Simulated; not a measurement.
# I4Tl2Ag2, HSE06: a self-consistent calculation at fixed positions

Program: an electronic-structure code (development build), plane waves with its own PAW datasets. The cell is strained, with displaced atoms. It was generated, and needn't be a real material.

## Input

Lengths are in Å, energies in eV and positions fractional. Keys for the starting density, mixing and convergence are left out.

```yaml
crystal:
  lattice:
    - [-4.27598, 4.252884, 3.881064]
    - [4.256426, -4.247258, 3.853648]
    - [4.183976, 4.155254, -3.874939]
  atoms:
    - { symbol: I, position: [0.702742, 0.191407, 0.881818] }
    - { symbol: I, position: [0.160264, 0.32357, 0.50696] }
    - { symbol: I, position: [0.32675, 0.832444, 0.128313] }
    - { symbol: I, position: [0.804349, 0.660034, 0.507228] }
    - { symbol: Tl, position: [0.261559, 0.248881, 0.006474] }
    - { symbol: Tl, position: [0.772527, 0.766843, 0.020983] }
    - { symbol: Ag, position: [0.259551, 0.736134, 0.498838] }
    - { symbol: Ag, position: [0.749276, 0.227032, 0.482634] }
kpoints:
  mp_grid: { grid: [2, 2, 2], shift: [0, 0, 0] }
magnetization:
  spin_polarized: false
scf:
  occupations: { method: cold, width: 0.1829 }
hamiltonian:
  pseudopotentials: { kind: paw }
  xc: hse06
basis:
  ecutwfc: 420
```

## Result

The hybrid ran on the mesh above. Its free energy and density were then corrected to a 3×3×3 mesh, by adding the change that a PBE run showed between the two meshes.

- Free energy: -68157.1745 eV per cell, -8519.6468 eV per atom (its zero depends on the PAW datasets)
- Valence electrons: 132
- k-points at the start of the run: 8
- Spin: not polarised

Electrons near each atom are the smooth valence density's integral over a sphere (radii in Å: I 1.40, Tl 1.40, Ag 1.40). The spheres may overlap, only waves up to 11 Å⁻¹ are summed, and the values aren't ionic charges.

| Atom | Electrons |
|---|---|
| I 1 | 15.09 |
| I 2 | 15.15 |
| I 3 | 15.11 |
| I 4 | 15.10 |
| Tl 5 | 11.11 |
| Tl 6 | 11.11 |
| Ag 7 | 17.90 |
| Ag 8 | 18.03 |

Long-wave Fourier components of the smooth valence density, as its integral over the cell times exp(-iG·r), in electrons:

| h k l | d, Å | Re | Im |
|---|---|---|---|
| 1 -1 0 | 6.022 | -24.9 | 5.12 |
| 0 0 1 | 5.892 | -20.8 | -3.15 |
| 1 0 -1 | 5.716 | -2.49 | -2.59 |
| 1 0 0 | 5.696 | 1.27 | 2.45 |
| 0 1 -1 | 5.688 | 5.76 | 1.80 |
| 0 1 0 | 5.688 | 0.31 | -1.63 |
| 1 -1 -1 | 4.219 | 16.1 | -7.32 |
| 1 -1 1 | 4.203 | 14.5 | -4.45 |
| 1 1 -1 | 3.867 | 1.56 | 2.05 |
| 2 -1 -1 | 3.421 | -31.3 | -4.07 |
| 2 -1 0 | 3.412 | 30.4 | 2.76 |
| 1 -2 0 | 3.407 | -32.4 | -0.63 |
| 1 -2 1 | 3.403 | 28.2 | -0.56 |
| 1 0 -2 | 3.371 | 30.9 | 1.01 |

This state isn't known to be the ground state.
